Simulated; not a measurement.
# Rb, a composed functional: a self-consistent calculation at fixed positions

Program: an electronic-structure code (development build), plane waves with its own PAW datasets. The system is an isolated atom, molecule or cluster in a periodic box.

## Input

Lengths are in Å, energies in eV and positions fractional. Keys for the starting density, mixing and convergence are left out.

```yaml
crystal:
  lattice:
    - [11.828415, 0.0, 0.0]
    - [0.0, 11.040586, 0.0]
    - [0.0, 0.0, 9.793419]
  atoms:
    - { symbol: Rb, position: [0.966014, 0.326053, 0.238964] }
kpoints:
  mp_grid: { grid: [1, 1, 1], shift: [0.0, 0.0, 0.0] }
magnetization:
  spin_polarized: false
scf:
  occupations: { method: fermi_dirac, width: 0.0102 }
  lower_state_search: "off"
hamiltonian:
  pseudopotentials: { kind: paw }
  xc: { exchange: { rpbe: 0.2, rpw86: 0.8 }, correlation: pbesol }
basis:
  ecutwfc: 420
```

## Result

- Free energy: -3304.2023 eV per cell, -3304.2023 eV per atom (its zero depends on the PAW datasets)
- Energy extrapolated to zero smearing: -3304.1953 eV per cell
- Valence electrons: 9
- k-points at the start of the run: 1
- Spin: not polarised

Electrons near each atom are the smooth valence density's integral over a sphere (radii in Å: Rb 1.40). The spheres may overlap, only waves up to 11 Å⁻¹ are summed, and the values aren't ionic charges.

| Atom | Electrons |
|---|---|
| Rb 1 | 7.41 |

Long-wave Fourier components of the smooth valence density, as its integral over the cell times exp(-iG·r), in electrons:

| h k l | d, Å | Re | Im |
|---|---|---|---|
| 1 0 0 | 11.828 | 8.14 | 1.77 |
| 0 1 0 | 11.041 | -3.79 | -7.31 |
| 0 0 1 | 9.793 | 0.56 | -8.01 |
| 1 1 0 | 8.071 | -2.02 | -7.45 |
| 1 -1 0 | 8.071 | -4.92 | 5.95 |
| 1 0 1 | 7.543 | 2.11 | -7.24 |
| 1 0 -1 | 7.543 | -1.08 | 7.47 |
| 0 1 1 | 7.326 | -6.86 | 2.97 |
| 0 1 -1 | 7.326 | 6.39 | -3.89 |
| 1 1 1 | 6.228 | -6.94 | 1.37 |
| 1 1 -1 | 6.228 | 6.68 | -2.32 |
| 1 -1 1 | 6.228 | 5.12 | 4.88 |
| 1 -1 -1 | 6.228 | -5.75 | -4.12 |
| 2 0 0 | 5.914 | 6.33 | 2.88 |

This state isn't known to be the ground state.
